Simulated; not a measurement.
# C8Zr8, PBE: a self-consistent calculation at fixed positions

Program: an electronic-structure code (development build), plane waves with its own PAW datasets. The cell is a slab in vacuum. It was generated, and needn't be a real material.

## Input

Lengths are in Å, energies in eV and positions fractional. Keys for the starting density, mixing and convergence are left out.

```yaml
crystal:
  lattice:
    - [6.583934, 0.0, 0.0]
    - [3.326358, -7.060952, 0.0]
    - [0.0, 0.0, 13.642284]
  atoms:
    - { symbol: C, position: [0.549285, 0.554755, 0.183078] }
    - { symbol: C, position: [0.204264, 0.223839, 0.025255] }
    - { symbol: C, position: [0.385779, 0.610713, 0.131409] }
    - { symbol: C, position: [0.111196, 0.167621, 0.077743] }
    - { symbol: C, position: [0.695185, 0.0058, 0.233262] }
    - { symbol: C, position: [0.03269, 0.343179, 0.388619] }
    - { symbol: C, position: [0.847097, 0.956892, 0.287857] }
    - { symbol: C, position: [0.129782, 0.398209, 0.337351] }
    - { symbol: Zr, position: [0.353226, 0.310056, 0.183855] }
    - { symbol: Zr, position: [0.496737, 0.890987, 0.101676] }
    - { symbol: Zr, position: [0.767906, 0.465684, 0.025461] }
    - { symbol: Zr, position: [0.238056, 0.675038, 0.311307] }
    - { symbol: Zr, position: [0.882851, 0.258032, 0.233107] }
    - { symbol: Zr, position: [0.742002, 0.676863, 0.311864] }
    - { symbol: Zr, position: [0.47244, 0.093963, 0.390464] }
    - { symbol: Zr, position: [0.99826, 0.89003, 0.104678] }
kpoints:
  mp_grid: { grid: [3, 3, 1], shift: [0.5, 0.0, 0.0] }
magnetization:
  spin_polarized: false
scf:
  occupations: { method: fermi_dirac }
  lower_state_search: "off"
hamiltonian:
  pseudopotentials: { kind: paw }
  xc: pbe
basis:
  ecutwfc: 420
```

## Result

- Free energy: -35461.5908 eV per cell, -2216.3494 eV per atom (its zero depends on the PAW datasets)
- Energy extrapolated to zero smearing: -35461.3509 eV per cell
- Valence electrons: 128
- k-points at the start of the run: 5
- Spin: not polarised

Electrons near each atom are the smooth valence density's integral over a sphere (radii in Å: C 1.06, Zr 1.40). The spheres may overlap, only waves up to 11 Å⁻¹ are summed, and the values aren't ionic charges.

| Atom | Electrons |
|---|---|
| C 1 | 4.45 |
| C 2 | 4.47 |
| C 3 | 4.41 |
| C 4 | 4.59 |
| C 5 | 4.53 |
| C 6 | 4.46 |
| C 7 | 4.49 |
| C 8 | 4.58 |
| Zr 9 | 9.94 |
| Zr 10 | 9.88 |
| Zr 11 | 9.82 |
| Zr 12 | 9.85 |
| Zr 13 | 9.94 |
| Zr 14 | 9.90 |
| Zr 15 | 9.83 |
| Zr 16 | 9.84 |

Long-wave Fourier components of the smooth valence density, as its integral over the cell times exp(-iG·r), in electrons:

| h k l | d, Å | Re | Im |
|---|---|---|---|
| 0 0 1 | 13.642 | 24.0 | -88.8 |
| 0 1 0 | 7.061 | -0.76 | -3.82 |
| 0 0 2 | 6.821 | -19.6 | -11.1 |
| 0 1 1 | 6.271 | -0.54 | -0.15 |
| 0 1 -1 | 6.271 | -0.02 | -0.46 |
| 1 1 0 | 5.978 | -10.5 | -7.04 |
| 1 0 0 | 5.956 | -2.47 | 2.67 |
| 1 1 1 | 5.476 | 11.9 | -9.54 |
| 1 1 -1 | 5.476 | 6.07 | -17.5 |
| 1 0 1 | 5.459 | 3.05 | 5.11 |
| 1 0 -1 | 5.459 | 0.89 | 0.75 |
| 0 1 2 | 4.906 | 3.32 | -8.75 |
| 0 1 -2 | 4.906 | 3.83 | 3.31 |
| 0 0 3 | 4.547 | 13.7 | -12.8 |

This state isn't known to be the ground state.
